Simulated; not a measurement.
# LaPt5, a composed functional: a self-consistent calculation at fixed positions

Program: an electronic-structure code (development build), plane waves with its own PAW datasets. The cell matches entry 1538760 of the Crystallography Open Database, at 1.003 times its volume per atom.

## Input

Lengths are in Å, energies in eV and positions fractional. Keys for the starting density, mixing and convergence are left out.

```yaml
crystal:
  lattice:
    - [5.39157311, 0.0, 0.0]
    - [-2.69578655, 4.66923645, 0.0]
    - [0.0, 0.0, 4.38052802]
  atoms:
    - { symbol: La, position: [0.0, 0.0, 0.0] }
    - { symbol: Pt, position: [0.3333, 0.6667, 0.0] }
    - { symbol: Pt, position: [0.6666, 0.3333, 0.0] }
    - { symbol: Pt, position: [0.5, 0.0, 0.5] }
    - { symbol: Pt, position: [0.5, 0.5, 0.5] }
    - { symbol: Pt, position: [0.0, 0.5, 0.5] }
kpoints:
  mp_grid: { grid: [4, 4, 4], shift: [0.0, 0.0, 0.0] }
magnetization:
  spin_polarized: false
scf:
  occupations: { method: fermi_dirac, width: 0.1118 }
  lower_state_search: "off"
hamiltonian:
  pseudopotentials: { kind: paw }
  xc: { exchange: r2scan, correlation: pbe }
basis:
  ecutwfc: 500
```

## Result

- Free energy: -68943.4380 eV per cell, -11490.5730 eV per atom (its zero depends on the PAW datasets)
- Energy extrapolated to zero smearing: -68943.3719 eV per cell
- Valence electrons: 101
- k-points at the start of the run: 21
- Spin: not polarised

Electrons near each atom are the smooth valence density's integral over a sphere (radii in Å: La 1.40, Pt 1.40). The spheres may overlap, only waves up to 11 Å⁻¹ are summed, and the values aren't ionic charges.

| Atom | Electrons |
|---|---|
| La 1 | 8.15 |
| Pt 2 | 17.18 |
| Pt 3 | 17.18 |
| Pt 4 | 17.18 |
| Pt 5 | 17.18 |
| Pt 6 | 17.18 |

Long-wave Fourier components of the smooth valence density, as its integral over the cell times exp(-iG·r), in electrons:

| h k l | d, Å | Re | Im |
|---|---|---|---|
| 1 0 0 | 4.669 | -22.1 | 0.00 |
| 1 -1 0 | 4.669 | -22.1 | 0.00 |
| 0 1 0 | 4.669 | -22.1 | 0.00 |
| 0 0 1 | 4.380 | -7.46 | 0.00 |
| 1 0 1 | 3.195 | 4.35 | 0.00 |
| 1 0 -1 | 3.195 | 4.35 | 0.00 |
| 1 -1 1 | 3.195 | 4.35 | 0.00 |
| 1 -1 -1 | 3.195 | 4.35 | 0.00 |
| 0 1 1 | 3.195 | 4.36 | 0.00 |
| 0 1 -1 | 3.195 | 4.36 | 0.00 |
| 2 -1 0 | 2.696 | 12.8 | 0.01 |
| 1 1 0 | 2.696 | 12.8 | 0.01 |
| 1 -2 0 | 2.696 | 12.8 | 0.01 |
| 2 0 0 | 2.335 | 18.5 | -0.01 |

This state isn't known to be the ground state.
